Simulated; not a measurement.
# Ta6B8, r2SCAN: a self-consistent calculation at fixed positions

Program: an electronic-structure code (development build), plane waves with its own PAW datasets. The cell is strained, with displaced atoms. It was generated, and needn't be a real material.

## Input

Lengths are in Å, energies in eV and positions fractional. Keys for the starting density, mixing and convergence are left out.

```yaml
crystal:
  lattice:
    - [0.260723, 0.03193, 6.260709]
    - [3.18425, 0.008983, 0.137025]
    - [1.676418, 7.127171, 1.669394]
  atoms:
    - { symbol: Ta, position: [0.243712, 0.991153, 0.025994] }
    - { symbol: Ta, position: [0.754382, 0.030929, 0.003249] }
    - { symbol: B, position: [0.311073, 0.635695, 0.760751] }
    - { symbol: B, position: [0.819676, 0.581438, 0.754889] }
    - { symbol: B, position: [0.191241, 0.397159, 0.241667] }
    - { symbol: B, position: [0.665662, 0.397935, 0.254344] }
    - { symbol: Ta, position: [0.40658, 0.794188, 0.376616] }
    - { symbol: Ta, position: [0.906511, 0.823225, 0.350372] }
    - { symbol: Ta, position: [0.092996, 0.21031, 0.621938] }
    - { symbol: Ta, position: [0.583793, 0.244025, 0.622428] }
    - { symbol: B, position: [0.034774, 0.544897, 0.886887] }
    - { symbol: B, position: [0.521735, 0.581203, 0.88571] }
    - { symbol: B, position: [0.458414, 0.409078, 0.117023] }
    - { symbol: B, position: [0.995908, 0.397329, 0.118888] }
kpoints:
  mp_grid: { grid: [3, 6, 3], shift: [0.0, 0.0, 0.5] }
magnetization:
  spin_polarized: false
scf:
  occupations: { method: methfessel_paxton, width: 0.0216 }
  lower_state_search: "off"
hamiltonian:
  pseudopotentials: { kind: paw }
  xc: r2scan
basis:
  ecutwfc: 500
```

## Result

- Free energy: -60925.3987 eV per cell, -4351.8142 eV per atom (its zero depends on the PAW datasets)
- Energy extrapolated to zero smearing: -60925.3986 eV per cell
- Valence electrons: 102
- k-points at the start of the run: 28
- Spin: not polarised

Electrons near each atom are the smooth valence density's integral over a sphere (radii in Å: Ta 1.40, B 1.15). The spheres may overlap, only waves up to 11 Å⁻¹ are summed, and the values aren't ionic charges.

| Atom | Electrons |
|---|---|
| Ta 1 | 12.10 |
| Ta 2 | 11.76 |
| B 3 | 3.33 |
| B 4 | 3.26 |
| B 5 | 3.65 |
| B 6 | 3.30 |
| Ta 7 | 11.72 |
| Ta 8 | 11.66 |
| Ta 9 | 11.52 |
| Ta 10 | 11.53 |
| B 11 | 3.57 |
| B 12 | 3.54 |
| B 13 | 3.75 |
| B 14 | 3.83 |

Long-wave Fourier components of the smooth valence density, as the integral over the cell of the density times exp(-iG·r), in electrons:

| h k l | d, Å | Re | Im |
|---|---|---|---|
| 0 0 1 | 7.114 | -0.58 | -3.58 |
| 1 0 0 | 6.086 | 0.21 | -1.55 |
| 1 0 1 | 5.239 | 1.18 | -0.48 |
| 1 0 -1 | 4.186 | 2.58 | 1.14 |
| 0 0 2 | 3.557 | 7.47 | -3.03 |
| 1 0 2 | 3.422 | -4.18 | -1.40 |
| 0 1 1 | 3.103 | 18.6 | -3.72 |
| 0 1 0 | 3.096 | 10.6 | -2.27 |
| 2 0 1 | 3.055 | -2.71 | 1.50 |
| 2 0 0 | 3.043 | -0.55 | -0.09 |
| 1 1 1 | 2.920 | 1.22 | 0.86 |
| 1 0 -2 | 2.810 | 1.05 | -0.41 |
| 1 1 0 | 2.795 | 3.95 | -0.43 |
| 1 -1 0 | 2.726 | 0.58 | 0.39 |

This state isn't known to be the ground state.
